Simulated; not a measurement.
# F6NiCs2, PBE: a self-consistent calculation at fixed positions

Program: an electronic-structure code (development build), plane waves with its own PAW datasets. The cell is a known structure type with other elements put in, then strained and with its atoms displaced. It was generated, and needn't be a real material.

## Input

Lengths are in Å, energies in eV and positions fractional. Keys for the starting density, mixing and convergence are left out.

```yaml
crystal:
  lattice:
    - [0.125895, 4.382804, 4.361162]
    - [4.422733, 0.021354, 4.465703]
    - [4.402386, 4.466998, 0.041701]
  atoms:
    - { symbol: F, position: [0.788805, 0.199856, 0.215019] }
    - { symbol: F, position: [0.188014, 0.804382, 0.209943] }
    - { symbol: F, position: [0.211367, 0.806113, 0.791821] }
    - { symbol: F, position: [0.792033, 0.207174, 0.797202] }
    - { symbol: F, position: [0.207941, 0.198446, 0.800511] }
    - { symbol: F, position: [0.796142, 0.803084, 0.195702] }
    - { symbol: Ni, position: [0.005547, 0.993089, 0.000625] }
    - { symbol: Cs, position: [0.24542, 0.247644, 0.263943] }
    - { symbol: Cs, position: [0.74349, 0.752267, 0.753996] }
kpoints:
  mp_grid: { grid: [4, 4, 4], shift: [0.5, 0.5, 0.5] }
magnetization:
  spin_polarized: false
scf:
  occupations: { method: fermi_dirac }
  lower_state_search: "off"
hamiltonian:
  pseudopotentials: { kind: paw }
  xc: pbe
basis:
  ecutwfc: 420
```

## Result

- Free energy: -22034.6262 eV per cell, -2448.2918 eV per atom (its zero depends on the PAW datasets)
- Energy extrapolated to zero smearing: -22034.6261 eV per cell
- Valence electrons: 78
- k-points at the start of the run: 32
- Spin: not polarised

Electrons near each atom are the smooth valence density's integral over a sphere (radii in Å: F 0.96, Ni 1.38, Cs 1.40). The spheres may overlap, only waves up to 11 Å⁻¹ are summed, and the values aren't ionic charges.

| Atom | Electrons |
|---|---|
| F 1 | 6.67 |
| F 2 | 6.71 |
| F 3 | 6.72 |
| F 4 | 6.66 |
| F 5 | 6.68 |
| F 6 | 6.70 |
| Ni 7 | 19.95 |
| Cs 8 | 6.71 |
| Cs 9 | 6.71 |

Long-wave Fourier components of the smooth valence density, as the integral over the cell of the density times exp(-iG·r), in electrons:

| h k l | d, Å | Re | Im |
|---|---|---|---|
| 1 1 1 | 5.136 | 27.6 | -0.12 |
| 0 1 0 | 5.103 | 28.3 | 0.38 |
| 0 0 1 | 5.070 | 26.2 | -0.13 |
| 1 0 0 | 4.942 | 26.4 | -0.29 |
| 1 0 1 | 4.413 | 19.5 | -1.07 |
| 1 1 0 | 4.390 | 19.5 | 0.04 |
| 0 1 1 | 4.347 | 19.4 | 0.95 |
| 1 2 1 | 3.142 | 13.2 | 0.77 |
| 0 1 -1 | 3.136 | 12.9 | 1.32 |
| 1 1 2 | 3.135 | 12.4 | 0.33 |
| 2 1 1 | 3.090 | 12.3 | -1.20 |
| 1 -1 0 | 3.060 | 12.4 | -1.97 |
| 1 0 -1 | 3.038 | 11.6 | 1.10 |
| 1 0 2 | 2.677 | 11.2 | -0.76 |

This state isn't known to be the ground state. Spin polarisation was switched off, and a magnetic state may lie much lower.
